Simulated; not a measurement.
# As2Ni2O8, r2SCAN +U: a self-consistent calculation at fixed positions

Program: an electronic-structure code (development build), plane waves with its own PAW datasets. The cell is a known structure type with other elements put in, at an estimated volume. It was generated, and needn't be a real material.

## Input

Lengths are in Å, energies in eV and positions fractional. Keys for the starting density, mixing and convergence are left out.

```yaml
crystal:
  lattice:
    - [4.401163, 0.0, 0.0]
    - [0.0, 6.357542, 0.0]
    - [-0.301683, 0.0, 4.862781]
  atoms:
    - { symbol: As, position: [0.7172, 0.25, 0.1101] }
    - { symbol: As, position: [0.2828, 0.75, 0.8899] }
    - { symbol: Ni, position: [0.2067, 0.25, 0.6782] }
    - { symbol: Ni, position: [0.7933, 0.75, 0.3218] }
    - { symbol: O, position: [0.8348, 0.25, 0.819] }
    - { symbol: O, position: [0.1652, 0.75, 0.181] }
    - { symbol: O, position: [0.3699, 0.25, 0.0375] }
    - { symbol: O, position: [0.6301, 0.75, 0.9625] }
    - { symbol: O, position: [0.8069, 0.0625, 0.2847] }
    - { symbol: O, position: [0.1931, 0.5625, 0.7153] }
    - { symbol: O, position: [0.1931, 0.9375, 0.7153] }
    - { symbol: O, position: [0.8069, 0.4375, 0.2847] }
kpoints:
  mp_grid: { grid: [4, 3, 4], shift: [0.5, 0.0, 0.5] }
magnetization:
  spin_polarized: false
scf:
  occupations: { method: gaussian, width: 0.0108 }
  lower_state_search: "off"
hamiltonian:
  pseudopotentials: { kind: paw }
  xc: r2scan
  hubbard:
    projectors: all-electron-ortho-atomic
    sites: [{ species: Ni, l: d, u: 7.13, j: 0.49 }]
total_charge: 1
basis:
  ecutwfc: 500
```

## Result

- Free energy: -25950.4640 eV per cell, -2162.5387 eV per atom (its zero depends on the PAW datasets)
- Energy extrapolated to zero smearing: -25950.4639 eV per cell
- Valence electrons: 113
- k-points at the start of the run: 16
- Spin: not polarised

Electrons near each atom are the smooth valence density's integral over a sphere (radii in Å: As 1.40, Ni 1.38, O 0.95). The spheres may overlap, only waves up to 11 Å⁻¹ are summed, and the values aren't ionic charges.

| Atom | Electrons |
|---|---|
| As 1 | 19.74 |
| As 2 | 19.74 |
| Ni 3 | 17.73 |
| Ni 4 | 17.73 |
| O 5 | 5.97 |
| O 6 | 5.97 |
| O 7 | 5.95 |
| O 8 | 5.95 |
| O 9 | 6.00 |
| O 10 | 6.00 |
| O 11 | 6.00 |
| O 12 | 6.00 |

Eigenvalues of the Hubbard occupation matrices (for one spin):

- Ni 3 3d: 0.43 0.66 1.00 1.00 1.00
- Ni 4 3d: 0.43 0.66 1.00 1.00 1.00

Long-wave Fourier components of the smooth valence density, as its integral over the cell times exp(-iG·r), in electrons:

| h k l | d, Å | Re | Im |
|---|---|---|---|
| 0 0 1 | 4.863 | 15.7 | 0.00 |
| 1 0 0 | 4.393 | 9.07 | 0.00 |
| 0 1 1 | 3.862 | 11.4 | 0.00 |
| 0 1 -1 | 3.862 | -11.4 | 0.00 |
| 1 1 0 | 3.614 | 2.10 | 0.00 |
| 1 -1 0 | 3.614 | -2.10 | 0.00 |
| 1 0 -1 | 3.365 | -58.0 | 0.00 |
| 0 2 0 | 3.179 | -52.4 | 0.00 |
| 1 0 1 | 3.164 | 32.3 | 0.00 |
| 1 1 -1 | 2.974 | 8.96 | 0.00 |
| 1 -1 -1 | 2.974 | -8.96 | 0.00 |
| 1 1 1 | 2.832 | 32.4 | 0.00 |
| 1 -1 1 | 2.832 | -32.4 | 0.00 |
| 0 2 1 | 2.661 | -17.2 | 0.00 |

This state isn't known to be the ground state.
